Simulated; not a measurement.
# I2Cu2Ca4, PBE with spin-orbit coupling: a self-consistent calculation at fixed positions

Program: an electronic-structure code (development build), plane waves with its own PAW datasets. The cell is a known structure type with other elements put in, at an estimated volume. It was generated, and needn't be a real material.

## Input

Lengths are in Å, energies in eV and positions fractional. Keys for the starting density, mixing and convergence are left out.

```yaml
crystal:
  lattice:
    - [1.937252, 3.355415, 0.0]
    - [-1.937252, 3.355415, 0.0]
    - [0.0, 0.0, 22.166903]
  atoms:
    - { symbol: I, position: [0.3333, 0.3334, 0.75] }
    - { symbol: I, position: [0.6666, 0.6667, 0.25] }
    - { symbol: Cu, position: [0.0, 0.0, 0.0] }
    - { symbol: Cu, position: [0.0, 0.0, 0.5] }
    - { symbol: Ca, position: [0.3333, 0.3334, 0.0826] }
    - { symbol: Ca, position: [0.6666, 0.6667, 0.5826] }
    - { symbol: Ca, position: [0.3333, 0.3334, 0.4174] }
    - { symbol: Ca, position: [0.6667, 0.6667, 0.9174] }
kpoints:
  mp_grid: { grid: [5, 5, 1], shift: [0.0, 0.0, 0.0] }
magnetization:
  noncollinear: true
  spin_orbit: true
scf:
  occupations: { method: fermi_dirac, width: 0.0183 }
hamiltonian:
  pseudopotentials: { kind: paw_fr }
  xc: pbe
basis:
  ecutwfc: 420
```

## Result

- Free energy: -35551.5657 eV per cell, -4443.9457 eV per atom (its zero depends on the PAW datasets)
- Energy extrapolated to zero smearing: -35551.5577 eV per cell
- Valence electrons: 112
- k-points at the start of the run: 13
- Spin: spinor wavefunctions, with every site's spin moment under 0.01 μB

Electrons near each atom are the smooth valence density's integral over a sphere (radii in Å: I 1.40, Cu 1.40, Ca 1.40). The spheres may overlap, only waves up to 11 Å⁻¹ are summed, and the values aren't ionic charges.

| Atom | Electrons |
|---|---|
| I 1 | 15.01 |
| I 2 | 15.01 |
| Cu 3 | 18.39 |
| Cu 4 | 18.39 |
| Ca 5 | 8.36 |
| Ca 6 | 8.36 |
| Ca 7 | 8.36 |
| Ca 8 | 8.36 |

Long-wave Fourier components of the smooth valence density, as its integral over the cell times exp(-iG·r), in electrons:

| h k l | d, Å | Re | Im |
|---|---|---|---|
| 0 0 2 | 11.084 | 23.6 | 0.00 |
| 0 0 4 | 5.542 | 49.0 | 0.00 |
| 0 0 6 | 3.695 | -18.2 | 0.00 |
| 0 1 0 | 3.355 | 7.49 | 0.01 |
| 1 0 0 | 3.355 | 7.49 | -0.01 |
| 1 1 0 | 3.355 | 7.50 | 0.00 |
| 0 1 1 | 3.318 | 8.72 | 0.00 |
| 0 1 -1 | 3.318 | -8.72 | 0.00 |
| 1 0 1 | 3.318 | 8.72 | 0.01 |
| 1 0 -1 | 3.318 | -8.71 | 0.00 |
| 1 1 1 | 3.318 | -8.72 | 0.00 |
| 1 1 -1 | 3.318 | 8.72 | 0.00 |
| 0 1 2 | 3.212 | 34.7 | 0.00 |
| 0 1 -2 | 3.212 | 34.7 | 0.00 |

This state isn't known to be the ground state.
